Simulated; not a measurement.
# Rb2Na2S2, PBE: a self-consistent calculation at fixed positions

Program: an electronic-structure code (development build), plane waves with its own PAW datasets. The cell is strained, with displaced atoms. It was generated, and needn't be a real material.

## Input

Lengths are in Å, energies in eV and positions fractional. Keys for the starting density, mixing and convergence are left out.

```yaml
crystal:
  lattice:
    - [4.721068, 0.000107, -0.00212]
    - [0.000107, 4.730431, -0.00127]
    - [-0.003413, -0.002044, 7.602835]
  atoms:
    - { symbol: Rb, position: [0.022451, 0.485727, 0.651341] }
    - { symbol: Rb, position: [0.489545, 0.008068, 0.343954] }
    - { symbol: Na, position: [0.00712, 0.00685, 0.998568] }
    - { symbol: Na, position: [0.509029, 0.487526, 0.008204] }
    - { symbol: S, position: [0.978877, 0.51255, 0.218337] }
    - { symbol: S, position: [0.52999, 0.010401, 0.782702] }
kpoints:
  mp_grid: { grid: [4, 4, 3], shift: [0.0, 0.5, 0.0] }
magnetization:
  spin_polarized: false
scf:
  occupations: { method: fermi_dirac, width: 0.1035 }
  lower_state_search: "off"
hamiltonian:
  pseudopotentials: { kind: paw }
  xc: pbe
basis:
  ecutwfc: 420
```

## Result

- Free energy: -11317.9873 eV per cell, -1886.3312 eV per atom (its zero depends on the PAW datasets)
- Energy extrapolated to zero smearing: -11317.9873 eV per cell
- Valence electrons: 48
- k-points at the start of the run: 24
- Spin: not polarised

Electrons near each atom are the smooth valence density's integral over a sphere (radii in Å: Rb 1.40, Na 1.40, S 1.32). The spheres may overlap, only waves up to 11 Å⁻¹ are summed, and the values aren't ionic charges.

| Atom | Electrons |
|---|---|
| Rb 1 | 7.47 |
| Rb 2 | 7.47 |
| Na 3 | 8.31 |
| Na 4 | 8.31 |
| S 5 | 5.27 |
| S 6 | 5.26 |

Long-wave Fourier components of the smooth valence density, as the integral over the cell of the density times exp(-iG·r), in electrons:

| h k l | d, Å | Re | Im |
|---|---|---|---|
| 0 0 1 | 7.603 | 10.2 | -0.48 |
| 0 1 0 | 4.730 | 0.03 | -1.75 |
| 1 0 0 | 4.721 | 0.00 | 0.29 |
| 0 1 -1 | 4.017 | -0.54 | 0.40 |
| 0 1 1 | 4.016 | 0.90 | -1.27 |
| 1 0 -1 | 4.012 | -0.26 | -0.75 |
| 1 0 1 | 4.009 | 0.03 | 2.79 |
| 0 0 2 | 3.801 | 3.57 | -0.68 |
| 1 1 0 | 3.342 | -1.95 | 0.35 |
| 1 -1 0 | 3.341 | -1.84 | -0.70 |
| 1 1 -1 | 3.060 | 18.3 | -0.31 |
| 1 -1 -1 | 3.059 | 19.2 | -1.08 |
| 1 -1 1 | 3.059 | 14.9 | -1.43 |
| 1 1 1 | 3.058 | 16.1 | -0.54 |

This state isn't known to be the ground state.
